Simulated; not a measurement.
# YbGe2Al2, a composed functional: a self-consistent calculation at fixed positions

Program: an electronic-structure code (development build), plane waves with its own PAW datasets. The cell matches entry 8101261 of the Crystallography Open Database, at 1.041 times its volume per atom.

## Input

Lengths are in Å, energies in eV and positions fractional. Keys for the starting density, mixing and convergence are left out.

```yaml
crystal:
  lattice:
    - [2.117341, 3.667338, 0.0]
    - [-2.117341, 3.667338, 0.0]
    - [0.0, 0.0, 7.149172]
  atoms:
    - { symbol: Yb, position: [0.0, 0.0, 0.0] }
    - { symbol: Ge, position: [0.3333, 0.3334, 0.74154] }
    - { symbol: Ge, position: [0.6667, 0.6666, 0.25846] }
    - { symbol: Al, position: [0.3333, 0.3334, 0.368] }
    - { symbol: Al, position: [0.6667, 0.6666, 0.632] }
kpoints:
  mp_grid: { grid: [3, 3, 2], shift: [0, 0, 0] }
magnetization:
  spin_polarized: false
scf:
  occupations: { method: fermi_dirac }
hamiltonian:
  pseudopotentials: { kind: paw }
  xc:
    exchange: hjs_pbesol
    correlation: pbesol
    exx: { coeff: 0.221, omega: 0.21 }
basis:
  ecutwfc: 420
```

## Result

The hybrid ran on the mesh above. Its free energy and density were then corrected to a 5×5×3 mesh, by adding the change that a PBEsol run showed between the two meshes.

- Free energy: -23290.6749 eV per cell, -4658.1350 eV per atom (its zero depends on the PAW datasets)
- Valence electrons: 58
- k-points at the start of the run: 8
- Spin: not polarised

Electrons near each atom are the smooth valence density's integral over a sphere (radii in Å: Yb 1.40, Ge 1.40, Al 1.40). The spheres may overlap, only waves up to 11 Å⁻¹ are summed, and the values aren't ionic charges.

| Atom | Electrons |
|---|---|
| Yb 1 | 22.10 |
| Ge 2 | 13.20 |
| Ge 3 | 13.20 |
| Al 4 | 2.04 |
| Al 5 | 2.04 |

Long-wave Fourier components of the smooth valence density, as its integral over the cell times exp(-iG·r), in electrons:

| h k l | d, Å | Re | Im |
|---|---|---|---|
| 0 0 1 | 7.149 | 17.7 | 0.00 |
| 0 1 0 | 3.667 | 6.51 | 0.00 |
| 1 0 0 | 3.667 | 6.53 | 0.00 |
| 1 1 0 | 3.667 | 6.53 | 0.00 |
| 0 0 2 | 3.575 | -3.32 | 0.00 |
| 0 1 1 | 3.263 | 35.1 | 0.00 |
| 0 1 -1 | 3.263 | 1.46 | 0.00 |
| 1 0 1 | 3.263 | 35.1 | 0.00 |
| 1 0 -1 | 3.263 | 1.46 | 0.00 |
| 1 1 1 | 3.263 | 1.46 | 0.00 |
| 1 1 -1 | 3.263 | 35.1 | 0.00 |
| 0 1 2 | 2.560 | 22.3 | 0.00 |
| 0 1 -2 | 2.560 | 25.1 | 0.00 |
| 1 0 2 | 2.560 | 22.3 | 0.00 |

This state isn't known to be the ground state.
